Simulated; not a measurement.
# Y2Si4Os4, r2SCAN with spin-orbit coupling: a self-consistent calculation at fixed positions

Program: an electronic-structure code (development build), plane waves with its own PAW datasets. The cell is a crystal's, with a point defect. It was generated, and needn't be a real material.

## Input

Lengths are in Å, energies in eV and positions fractional. Keys for the starting density, mixing and convergence are left out.

```yaml
crystal:
  lattice:
    - [-2.172886, 2.060189, 4.768313]
    - [4.173165, -0.086559, -0.036884]
    - [1.999768, 6.186186, -4.844926]
  atoms:
    - { symbol: "Y", position: [0.001715, 0.009753, 0.001008] }
    - { symbol: "Y", position: [0.505964, 0.008847, 0.497712] }
    - { symbol: Si, position: [0.059467, 0.379059, 0.313499] }
    - { symbol: Si, position: [0.56263, 0.36446, 0.812643] }
    - { symbol: Si, position: [0.440799, 0.633126, 0.188144] }
    - { symbol: Os, position: [0.9392, 0.620259, 0.689926] }
    - { symbol: Os, position: [0.12688, 0.246311, 0.624399] }
    - { symbol: Os, position: [0.625766, 0.242705, 0.127363] }
    - { symbol: Si, position: [0.373287, 0.747304, 0.873326] }
    - { symbol: Os, position: [0.869537, 0.755623, 0.37157] }
kpoints:
  mp_grid: { grid: [4, 5, 3], shift: [0.0, 0.5, 0.5] }
magnetization:
  noncollinear: true
  spin_orbit: true
scf:
  occupations: { method: cold, width: 0.0333 }
hamiltonian:
  pseudopotentials: { kind: paw_fr }
  xc: r2scan
basis:
  ecutwfc: 500
```

## Result

- Free energy: -55761.6708 eV per cell, -5576.1671 eV per atom (its zero depends on the PAW datasets)
- Energy extrapolated to zero smearing: -55761.6708 eV per cell
- Valence electrons: 102
- k-points at the start of the run: 31
- Spin: spinor wavefunctions, with every site's spin moment under 0.01 μB

Electrons near each atom are the smooth valence density's integral over a sphere (radii in Å: Y 1.40, Si 1.40, Os 1.40). The spheres may overlap, only waves up to 11 Å⁻¹ are summed, and the values aren't ionic charges.

| Atom | Electrons |
|---|---|
| Y 1 | 8.88 |
| Y 2 | 8.89 |
| Si 3 | 4.21 |
| Si 4 | 4.10 |
| Si 5 | 4.16 |
| Os 6 | 15.48 |
| Os 7 | 15.33 |
| Os 8 | 15.24 |
| Si 9 | 3.81 |
| Os 10 | 15.29 |

Long-wave Fourier components of the smooth valence density, as its integral over the cell times exp(-iG·r), in electrons:

| h k l | d, Å | Re | Im |
|---|---|---|---|
| 0 0 1 | 7.617 | -12.1 | 1.91 |
| 1 0 0 | 4.987 | 16.6 | 11.8 |
| 1 0 -1 | 4.768 | -24.7 | -10.7 |
| 1 -1 -1 | 3.847 | 0.21 | -2.22 |
| 0 0 2 | 3.809 | 0.40 | -15.5 |
| 0 1 0 | 3.795 | 2.48 | -3.82 |
| 1 0 1 | 3.756 | 2.75 | 15.9 |
| 1 -1 0 | 3.718 | 2.76 | -14.1 |
| 0 1 1 | 3.577 | 3.23 | -15.2 |
| 1 0 -2 | 3.487 | -1.75 | -3.26 |
| 0 1 -1 | 3.241 | 1.49 | -1.62 |
| 1 -1 -2 | 3.206 | 2.30 | -2.38 |
| 1 -1 1 | 2.994 | -5.66 | -0.11 |
| 0 1 2 | 2.871 | -5.75 | -1.12 |

This state isn't known to be the ground state.
